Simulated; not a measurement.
# Co4N2, a composed functional: a self-consistent calculation at fixed positions

Program: an electronic-structure code (development build), plane waves with its own PAW datasets. The cell matches entry 1528414 of the Crystallography Open Database, at 1.037 times its volume per atom.

## Input

Lengths are in Å, energies in eV and positions fractional. Keys for the starting density, mixing and convergence are left out.

```yaml
crystal:
  lattice:
    - [2.888397, 0.0, 0.0]
    - [0.0, 4.661925, 0.0]
    - [0.0, 0.0, 4.397429]
  atoms:
    - { symbol: Co, position: [0.0, 0.325, 0.261] }
    - { symbol: Co, position: [0.5, 0.175, 0.761] }
    - { symbol: Co, position: [0.0, 0.675, 0.739] }
    - { symbol: Co, position: [0.5, 0.825, 0.239] }
    - { symbol: "N", position: [0.0, 0.0, 0.0] }
    - { symbol: "N", position: [0.5, 0.5, 0.5] }
kpoints:
  mp_grid: { grid: [4, 3, 3], shift: [0, 0, 0] }
magnetization:
  spin_polarized: false
scf:
  occupations: { method: fermi_dirac }
hamiltonian:
  pseudopotentials: { kind: paw }
  xc:
    exchange: pbe
    correlation: pbe
    exx: { coeff: 0.293, omega: 0.216 }
basis:
  ecutwfc: 420
```

## Result

The hybrid ran on the mesh above. Its free energy and density were then corrected to a 6×4×4 mesh, by adding the change that a PBE run showed between the two meshes.

- Free energy: -21258.0249 eV per cell, -3543.0041 eV per atom (its zero depends on the PAW datasets)
- Valence electrons: 78
- k-points at the start of the run: 12
- Spin: not polarised

Electrons near each atom are the smooth valence density's integral over a sphere (radii in Å: Co 1.39, N 1.02). The spheres may overlap, only waves up to 11 Å⁻¹ are summed, and the values aren't ionic charges.

| Atom | Electrons |
|---|---|
| Co 1 | 17.23 |
| Co 2 | 17.23 |
| Co 3 | 17.23 |
| Co 4 | 17.23 |
| N 5 | 5.04 |
| N 6 | 5.04 |

Long-wave Fourier components of the smooth valence density, as its integral over the cell times exp(-iG·r), in electrons:

| h k l | d, Å | Re | Im |
|---|---|---|---|
| 0 1 1 | 3.199 | 8.41 | 0.00 |
| 0 1 -1 | 3.199 | 8.41 | 0.00 |
| 1 1 0 | 2.455 | -14.9 | 0.00 |
| 1 -1 0 | 2.455 | -14.9 | 0.00 |
| 1 0 1 | 2.414 | 2.24 | 0.00 |
| 1 0 -1 | 2.414 | 2.24 | 0.00 |
| 0 2 0 | 2.331 | -20.2 | 0.00 |
| 0 0 2 | 2.199 | -36.4 | 0.00 |
| 1 1 1 | 2.144 | -36.2 | 0.00 |
| 1 1 -1 | 2.144 | 36.2 | 0.00 |
| 1 -1 1 | 2.144 | 36.2 | 0.00 |
| 1 -1 -1 | 2.144 | -36.2 | 0.00 |
| 0 2 1 | 2.059 | 31.7 | 0.00 |
| 0 2 -1 | 2.059 | -31.7 | 0.00 |

This state isn't known to be the ground state.
